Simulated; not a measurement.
# Mg4O4, a composed functional: a self-consistent calculation at fixed positions

Program: an electronic-structure code (development build), plane waves with its own PAW datasets. The cell is disordered. It was generated, and needn't be a real material.

## Input

Lengths are in Å, energies in eV and positions fractional. Keys for the starting density, mixing and convergence are left out.

```yaml
crystal:
  lattice:
    - [4.493224, -0.418627, -0.473236]
    - [0.30631, 3.945401, 2.594459]
    - [0.693693, -0.635266, 3.747883]
  atoms:
    - { symbol: Mg, position: [0.76087, 0.286156, 0.275933] }
    - { symbol: Mg, position: [0.948741, 0.606252, 0.584304] }
    - { symbol: Mg, position: [0.826745, 0.932223, 0.919126] }
    - { symbol: Mg, position: [0.385449, 0.479914, 0.901792] }
    - { symbol: O, position: [0.258375, 0.909098, 0.756938] }
    - { symbol: O, position: [0.140608, 0.210835, 0.49307] }
    - { symbol: O, position: [0.350041, 0.50653, 0.39141] }
    - { symbol: O, position: [0.563388, 0.777089, 0.389016] }
kpoints:
  mp_grid: { grid: [4, 4, 5], shift: [0.0, 0.0, 0.0] }
magnetization:
  spin_polarized: false
scf:
  occupations: { method: cold, width: 0.0762 }
  lower_state_search: "off"
hamiltonian:
  pseudopotentials: { kind: paw }
  xc:
    exchange: { pbe: { weight: 1.0, kappa: 1.104, mu: 0.2289 } }
    correlation: { pbe: { weight: 1.0, beta: 0.0602 } }
basis:
  ecutwfc: 420
```

## Result

- Free energy: -9973.1797 eV per cell, -1246.6475 eV per atom (its zero depends on the PAW datasets)
- Energy extrapolated to zero smearing: -9973.1798 eV per cell
- Valence electrons: 64
- k-points at the start of the run: 42
- Spin: not polarised

Electrons near each atom are the smooth valence density's integral over a sphere (radii in Å: Mg 1.40, O 0.95). The spheres may overlap, only waves up to 11 Å⁻¹ are summed, and the values aren't ionic charges.

| Atom | Electrons |
|---|---|
| Mg 1 | 9.74 |
| Mg 2 | 9.81 |
| Mg 3 | 10.01 |
| Mg 4 | 10.22 |
| O 5 | 5.73 |
| O 6 | 5.87 |
| O 7 | 5.93 |
| O 8 | 5.84 |

Long-wave Fourier components of the smooth valence density, as its integral over the cell times exp(-iG·r), in electrons:

| h k l | d, Å | Re | Im |
|---|---|---|---|
| 1 0 0 | 4.487 | 1.14 | 1.54 |
| 0 1 0 | 4.293 | -7.64 | 2.66 |
| 0 1 1 | 3.523 | -2.89 | 4.11 |
| 0 0 1 | 3.500 | -6.65 | 3.07 |
| 1 -1 0 | 3.303 | 5.41 | 7.88 |
| 1 0 1 | 2.955 | 3.57 | 8.43 |
| 1 1 0 | 2.934 | 5.16 | 4.89 |
| 1 1 1 | 2.821 | 4.75 | 7.19 |
| 1 -1 -1 | 2.724 | 1.37 | -1.91 |
| 1 0 -1 | 2.598 | -12.6 | -1.98 |
| 0 2 1 | 2.306 | 11.1 | 24.5 |
| 0 1 -1 | 2.287 | 14.3 | -2.78 |
| 2 0 0 | 2.243 | -6.68 | 13.5 |
| 1 -1 1 | 2.173 | 11.4 | 9.69 |

This state isn't known to be the ground state.
